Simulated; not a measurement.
# CCl4, PBE: a self-consistent calculation at fixed positions

Program: an electronic-structure code (development build), plane waves with its own PAW datasets. The system is an isolated atom, molecule or cluster in a periodic box.

## Input

Lengths are in Å, energies in eV and positions fractional. Keys for the starting density, mixing and convergence are left out.

```yaml
crystal:
  lattice:
    - [13.730699, 0.0, 0.0]
    - [0.0, 13.924703, 0.0]
    - [0.0, 0.0, 13.7525]
  atoms:
    - { symbol: C, position: [0.521950284, 0.48377639, 0.475908839] }
    - { symbol: Cl, position: [0.589932981, 0.517810351, 0.590583037] }
    - { symbol: Cl, position: [0.589109166, 0.404353829, 0.410045274] }
    - { symbol: Cl, position: [0.410067019, 0.439990596, 0.514446533] }
    - { symbol: Cl, position: [0.508330098, 0.595646171, 0.409416963] }
kpoints:
  mp_grid: { grid: [1, 1, 1], shift: [0.0, 0.0, 0.0] }
magnetization:
  spin_polarized: false
scf:
  occupations: { method: fermi_dirac }
  lower_state_search: "off"
hamiltonian:
  pseudopotentials: { kind: paw }
  xc: pbe
basis:
  ecutwfc: 420
```

## Result

- Free energy: -4569.4578 eV per cell, -913.8916 eV per atom (its zero depends on the PAW datasets)
- Energy extrapolated to zero smearing: -4569.4578 eV per cell
- Valence electrons: 32
- k-points at the start of the run: 1
- Spin: not polarised

Electrons near each atom are the smooth valence density's integral over a sphere (radii in Å: C 1.06, Cl 1.28). The spheres may overlap, only waves up to 11 Å⁻¹ are summed, and the values aren't ionic charges.

| Atom | Electrons |
|---|---|
| C 1 | 4.14 |
| Cl 2 | 6.22 |
| Cl 3 | 6.41 |
| Cl 4 | 6.37 |
| Cl 5 | 6.28 |

Long-wave Fourier components of the smooth valence density, as its integral over the cell times exp(-iG·r), in electrons:

| h k l | d, Å | Re | Im |
|---|---|---|---|
| 0 1 0 | 13.925 | -28.0 | -2.07 |
| 0 0 1 | 13.752 | -27.6 | -3.54 |
| 1 0 0 | 13.731 | -27.7 | 4.48 |
| 0 1 1 | 9.785 | 24.1 | 4.40 |
| 0 1 -1 | 9.785 | 24.5 | -0.17 |
| 1 1 0 | 9.777 | 24.4 | -2.68 |
| 1 -1 0 | 9.777 | 24.1 | -5.11 |
| 1 0 1 | 9.717 | 24.4 | 0.29 |
| 1 0 -1 | 9.717 | 23.4 | -6.73 |
| 1 1 1 | 7.968 | -21.2 | -2.12 |
| 1 1 -1 | 7.968 | -20.7 | 5.01 |
| 1 -1 1 | 7.968 | -21.1 | 2.94 |
| 1 -1 -1 | 7.968 | -21.0 | 5.30 |
| 0 2 0 | 6.962 | 18.3 | 3.44 |

This state isn't known to be the ground state.
